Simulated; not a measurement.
# Cs4Sn2As4, r2SCAN: a self-consistent calculation at fixed positions

Program: an electronic-structure code (development build), plane waves with its own PAW datasets. The cell is strained, with displaced atoms. It was generated, and needn't be a real material.

## Input

Lengths are in Å, energies in eV and positions fractional. Keys for the starting density, mixing and convergence are left out.

```yaml
crystal:
  lattice:
    - [0.157308, -0.147456, 6.897667]
    - [7.36106, -3.907158, 3.696636]
    - [7.263084, 4.019616, -3.365029]
  atoms:
    - { symbol: Cs, position: [0.354012, 0.998226, 0.695552] }
    - { symbol: Cs, position: [0.65265, 0.985054, 0.295462] }
    - { symbol: Cs, position: [0.144465, 0.694243, 0.026352] }
    - { symbol: Cs, position: [0.856415, 0.294865, 0.991694] }
    - { symbol: Sn, position: [0.276743, 0.485707, 0.504138] }
    - { symbol: Sn, position: [0.757617, 0.504452, 0.498508] }
    - { symbol: As, position: [0.325417, 0.76866, 0.433313] }
    - { symbol: As, position: [0.652043, 0.248737, 0.5633] }
    - { symbol: As, position: [0.154048, 0.433414, 0.765854] }
    - { symbol: As, position: [0.844205, 0.572956, 0.226251] }
kpoints:
  mp_grid: { grid: [4, 3, 3], shift: [0.0, 0.0, 0.0] }
magnetization:
  spin_polarized: false
scf:
  occupations: { method: fermi_dirac }
  lower_state_search: "off"
hamiltonian:
  pseudopotentials: { kind: paw }
  xc: r2scan
basis:
  ecutwfc: 500
```

## Result

- Free energy: -54284.1940 eV per cell, -5428.4194 eV per atom (its zero depends on the PAW datasets)
- Energy extrapolated to zero smearing: -54284.1937 eV per cell
- Valence electrons: 124
- k-points at the start of the run: 19
- Spin: not polarised

Electrons near each atom are the smooth valence density's integral over a sphere (radii in Å: Cs 1.40, Sn 1.40, As 1.40). The spheres may overlap, only waves up to 11 Å⁻¹ are summed, and the values aren't ionic charges.

| Atom | Electrons |
|---|---|
| Cs 1 | 6.69 |
| Cs 2 | 6.69 |
| Cs 3 | 6.69 |
| Cs 4 | 6.69 |
| Sn 5 | 12.48 |
| Sn 6 | 12.34 |
| As 7 | 14.11 |
| As 8 | 14.31 |
| As 9 | 14.08 |
| As 10 | 14.06 |

Long-wave Fourier components of the smooth valence density, as its integral over the cell times exp(-iG·r), in electrons:

| h k l | d, Å | Re | Im |
|---|---|---|---|
| 0 1 1 | 7.306 | 36.3 | -0.09 |
| 0 0 1 | 6.911 | -37.1 | -0.91 |
| 0 1 0 | 6.815 | -38.3 | 0.26 |
| 1 1 0 | 6.343 | -1.99 | 0.67 |
| 1 0 -1 | 6.122 | 4.24 | 2.52 |
| 1 1 -1 | 5.269 | -4.11 | -0.05 |
| 1 0 0 | 5.048 | 0.20 | -0.60 |
| 1 2 0 | 4.322 | 24.7 | -2.66 |
| 1 1 1 | 4.243 | -23.7 | -0.39 |
| 1 0 -2 | 4.226 | -25.7 | -0.20 |
| 0 1 2 | 4.159 | -21.9 | 0.15 |
| 0 2 1 | 4.096 | -23.7 | -3.49 |
| 1 -1 -1 | 4.069 | 21.7 | 2.44 |
| 1 2 1 | 4.066 | -1.84 | 1.07 |

This state isn't known to be the ground state.
